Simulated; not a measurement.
# NdNi5, r2SCAN: a self-consistent calculation at fixed positions

Program: an electronic-structure code (development build), plane waves with its own PAW datasets. The cell is disordered. It was generated, and needn't be a real material.

## Input

Lengths are in Å, energies in eV and positions fractional. Keys for the starting density, mixing and convergence are left out.

```yaml
crystal:
  lattice:
    - [4.886815, -0.478058, 0.498354]
    - [0.164764, 5.153652, -1.305221]
    - [0.617984, -0.270553, 3.872997]
  atoms:
    - { symbol: Nd, position: [0.683134, 0.688795, 0.145282] }
    - { symbol: Ni, position: [0.606078, 0.074877, 0.832414] }
    - { symbol: Ni, position: [0.171376, 0.994399, 0.195735] }
    - { symbol: Ni, position: [0.828817, 0.321238, 0.440742] }
    - { symbol: Ni, position: [0.079557, 0.232892, 0.8225] }
    - { symbol: Ni, position: [0.122582, 0.692109, 0.533241] }
kpoints:
  mp_grid: { grid: [4, 4, 5], shift: [0.5, 0.0, 0.0] }
magnetization:
  spin_polarized: false
scf:
  occupations: { method: fermi_dirac, width: 0.0575 }
  lower_state_search: standard
hamiltonian:
  pseudopotentials: { kind: paw }
  xc: r2scan
basis:
  ecutwfc: 500
```

## Result

- Free energy: -36567.0853 eV per cell, -6094.5142 eV per atom (its zero depends on the PAW datasets)
- Energy extrapolated to zero smearing: -36566.9748 eV per cell
- Valence electrons: 104
- k-points at the start of the run: 40
- Spin: not polarised

Electrons near each atom are the smooth valence density's integral over a sphere (radii in Å: Nd 1.40, Ni 1.38). The spheres may overlap, only waves up to 11 Å⁻¹ are summed, and the values aren't ionic charges.

| Atom | Electrons |
|---|---|
| Nd 1 | 11.59 |
| Ni 2 | 17.63 |
| Ni 3 | 17.79 |
| Ni 4 | 17.88 |
| Ni 5 | 17.68 |
| Ni 6 | 17.57 |

Long-wave Fourier components of the smooth valence density, as the integral over the cell of the density times exp(-iG·r), in electrons:

| h k l | d, Å | Re | Im |
|---|---|---|---|
| 0 1 0 | 5.068 | 15.7 | -12.7 |
| 1 0 0 | 4.763 | 24.1 | 0.19 |
| 0 0 1 | 3.629 | -4.56 | 3.51 |
| 1 -1 0 | 3.487 | -19.6 | -3.50 |
| 0 1 -1 | 3.468 | 3.87 | -8.62 |
| 1 1 0 | 3.455 | 4.58 | -16.7 |
| 1 0 1 | 3.309 | -17.4 | -3.59 |
| 1 -1 1 | 3.198 | 5.62 | -6.15 |
| 0 1 1 | 2.612 | 32.7 | -4.35 |
| 1 0 -1 | 2.594 | -11.5 | 1.63 |
| 0 2 0 | 2.534 | -13.1 | -13.8 |
| 1 1 -1 | 2.527 | 2.21 | 6.38 |
| 1 1 1 | 2.478 | -34.2 | -20.3 |
| 0 2 -1 | 2.438 | 2.05 | 3.51 |

This state isn't known to be the ground state. Spin polarisation was switched off, and a magnetic state may lie much lower.
